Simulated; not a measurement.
# N2F6H6Ga2, PBE: a self-consistent calculation at fixed positions

Program: an electronic-structure code (development build), plane waves with its own PAW datasets. The cell is strained, with displaced atoms. It was generated, and needn't be a real material.

## Input

Lengths are in Å, energies in eV and positions fractional. Keys for the starting density, mixing and convergence are left out.

```yaml
crystal:
  lattice:
    - [-5.474137, 0.000958, 0.002388]
    - [0.000958, -5.474243, -0.000683]
    - [-0.002642, 2.73774, 4.959694]
  atoms:
    - { symbol: "N", position: [0.785524, 0.364332, 0.178418] }
    - { symbol: "N", position: [0.212201, 0.815201, 0.174356] }
    - { symbol: F, position: [0.726533, 0.951968, 0.421193] }
    - { symbol: F, position: [0.294144, 0.436509, 0.403772] }
    - { symbol: F, position: [0.490107, 0.383321, 0.813654] }
    - { symbol: F, position: [0.519795, 0.91643, 0.804235] }
    - { symbol: H, position: [0.723802, 0.540112, 0.292668] }
    - { symbol: H, position: [0.294346, 0.720361, 0.25806] }
    - { symbol: H, position: [0.263603, 0.023531, 0.246256] }
    - { symbol: H, position: [0.711399, 0.229945, 0.269633] }
    - { symbol: Ga, position: [0.752413, 0.165111, 0.818653] }
    - { symbol: Ga, position: [0.237229, 0.624912, 0.806812] }
    - { symbol: H, position: [0.953955, 0.363689, 0.229147] }
    - { symbol: H, position: [0.080937, 0.857299, 0.242538] }
    - { symbol: F, position: [0.002973, 0.402881, 0.780937] }
    - { symbol: F, position: [0.993288, 0.899127, 0.774517] }
kpoints:
  mp_grid: { grid: [4, 4, 4], shift: [0.0, 0.0, 0.0] }
magnetization:
  spin_polarized: false
scf:
  occupations: { method: fermi_dirac }
  lower_state_search: "off"
hamiltonian:
  pseudopotentials: { kind: paw }
  xc: pbe
basis:
  ecutwfc: 420
```

## Result

- Free energy: -13283.2896 eV per cell, -830.2056 eV per atom (its zero depends on the PAW datasets)
- Energy extrapolated to zero smearing: -13283.2896 eV per cell
- Valence electrons: 84
- k-points at the start of the run: 36
- Spin: not polarised

Electrons near each atom are the smooth valence density's integral over a sphere (radii in Å: N 1.02, F 0.96, H 0.66, Ga 1.40). The spheres may overlap, only waves up to 11 Å⁻¹ are summed, and the values aren't ionic charges.

| Atom | Electrons |
|---|---|
| N 1 | 5.67 |
| N 2 | 5.87 |
| F 3 | 6.69 |
| F 4 | 6.67 |
| F 5 | 6.77 |
| F 6 | 6.75 |
| H 7 | 1.14 |
| H 8 | 1.04 |
| H 9 | 0.89 |
| H 10 | 0.72 |
| Ga 11 | 13.50 |
| Ga 12 | 13.20 |
| H 13 | 1.06 |
| H 14 | 1.52 |
| F 15 | 6.84 |
| F 16 | 6.75 |

Long-wave Fourier components of the smooth valence density, as its integral over the cell times exp(-iG·r), in electrons:

| h k l | d, Å | Re | Im |
|---|---|---|---|
| 1 0 0 | 5.474 | 1.16 | 0.69 |
| 0 0 1 | 4.959 | 7.96 | 25.7 |
| 0 1 -1 | 4.793 | -3.67 | -1.42 |
| 0 1 0 | 4.792 | -2.30 | -2.33 |
| 1 0 1 | 3.677 | 0.39 | 0.59 |
| 1 0 -1 | 3.674 | 2.02 | -0.55 |
| 1 -1 1 | 3.607 | -23.1 | -16.3 |
| 1 1 0 | 3.606 | 17.3 | 20.6 |
| 1 -1 0 | 3.606 | -18.9 | 16.4 |
| 1 1 -1 | 3.605 | 23.2 | -12.5 |
| 0 1 -2 | 2.830 | -1.36 | 1.12 |
| 0 1 1 | 2.830 | 0.67 | -0.87 |
| 0 2 -1 | 2.737 | -13.2 | -4.92 |
| 2 0 0 | 2.737 | -12.8 | -0.58 |

This state isn't known to be the ground state.
